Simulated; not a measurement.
# AgMoS2, PBEsol +U with spin-orbit coupling: a self-consistent calculation at fixed positions

Program: an electronic-structure code (development build), plane waves with its own PAW datasets. The cell is a known structure type with other elements put in, at an estimated volume. It was generated, and needn't be a real material.

## Input

Lengths are in Å, energies in eV and positions fractional. Keys for the starting density, mixing and convergence are left out.

```yaml
crystal:
  lattice:
    - [1.767979, 3.062221, 0.0]
    - [-1.767979, 3.062221, 0.0]
    - [0.0, -2.041481, 6.902264]
  atoms:
    - { symbol: Ag, position: [0.156, 0.156, 0.468] }
    - { symbol: Mo, position: [0.0, 0.0, 0.0], spin: 2, spin_axis: [0.0, -0.28362, 0.95894] }
    - { symbol: S, position: [0.2713, 0.2713, 0.8139] }
    - { symbol: S, position: [0.7341, 0.7341, 0.2023] }
kpoints:
  mp_grid: { grid: [6, 6, 3], shift: [0.0, 0.0, 0.0] }
magnetization:
  noncollinear: true
  spin_orbit: true
scf:
  occupations: { method: gaussian, width: 0.2436 }
hamiltonian:
  pseudopotentials: { kind: paw_fr }
  xc: pbesol
  hubbard:
    projectors: all-electron-ortho-atomic
    sites: [{ species: Mo, l: d, u_eff: 1.48 }]
basis:
  ecutwfc: 420
```

## Result

- Free energy: -14192.4054 eV per cell, -3548.1014 eV per atom (its zero depends on the PAW datasets)
- Energy extrapolated to zero smearing: -14192.3848 eV per cell
- Valence electrons: 45
- k-points at the start of the run: 57
- Spin: spinor wavefunctions
- Total spin moment of the cell: about (0.0, -0.8, 2.6) μB

Electrons near each atom are the smooth valence density's integral over a sphere (radii in Å: Ag 1.40, Mo 1.40, S 1.32). The spheres may overlap, only waves up to 11 Å⁻¹ are summed, and the values aren't ionic charges. The spin moments are the program's own, under a smooth weight round each atom that overlaps its neighbours', so an atom can show some of a neighbour's spin and they needn't add up to the total.

| Atom | Electrons | Spin moment (x, y, z), μB |
|---|---|---|
| Ag 1 | 17.99 | 0.00, -0.01, 0.05 |
| Mo 2 | 12.78 | 0.00, -0.48, 1.65 |
| S 3 | 5.60 | 0.00, -0.04, 0.13 |
| S 4 | 5.50 | 0.00, -0.04, 0.14 |

Eigenvalues of the Hubbard occupation matrices (spin and orbital together):

- Mo 2 4d: 0.18 0.19 0.20 0.37 0.37 0.47 0.47 0.91 0.93 0.94

Long-wave Fourier components of the smooth valence density, as its integral over the cell times exp(-iG·r), in electrons:

| h k l | d, Å | Re | Im |
|---|---|---|---|
| 0 0 1 | 6.902 | -1.24 | -3.63 |
| 0 0 2 | 3.451 | 16.6 | 5.89 |
| 0 1 0 | 3.029 | 14.2 | -10.5 |
| 1 0 0 | 3.029 | 14.2 | -10.5 |
| 1 1 -1 | 3.029 | 14.2 | 10.5 |
| 0 1 -1 | 2.937 | -2.08 | 11.3 |
| 1 0 -1 | 2.937 | -2.08 | 11.3 |
| 1 1 0 | 2.937 | -2.08 | -11.3 |
| 0 1 1 | 2.636 | 2.12 | 7.75 |
| 1 0 1 | 2.636 | 2.12 | 7.75 |
| 1 1 -2 | 2.636 | 2.13 | -7.75 |
| 0 1 -2 | 2.462 | 6.21 | -10.7 |
| 1 0 -2 | 2.462 | 6.21 | -10.7 |
| 1 1 1 | 2.462 | 6.21 | 10.7 |

This state isn't known to be the ground state.
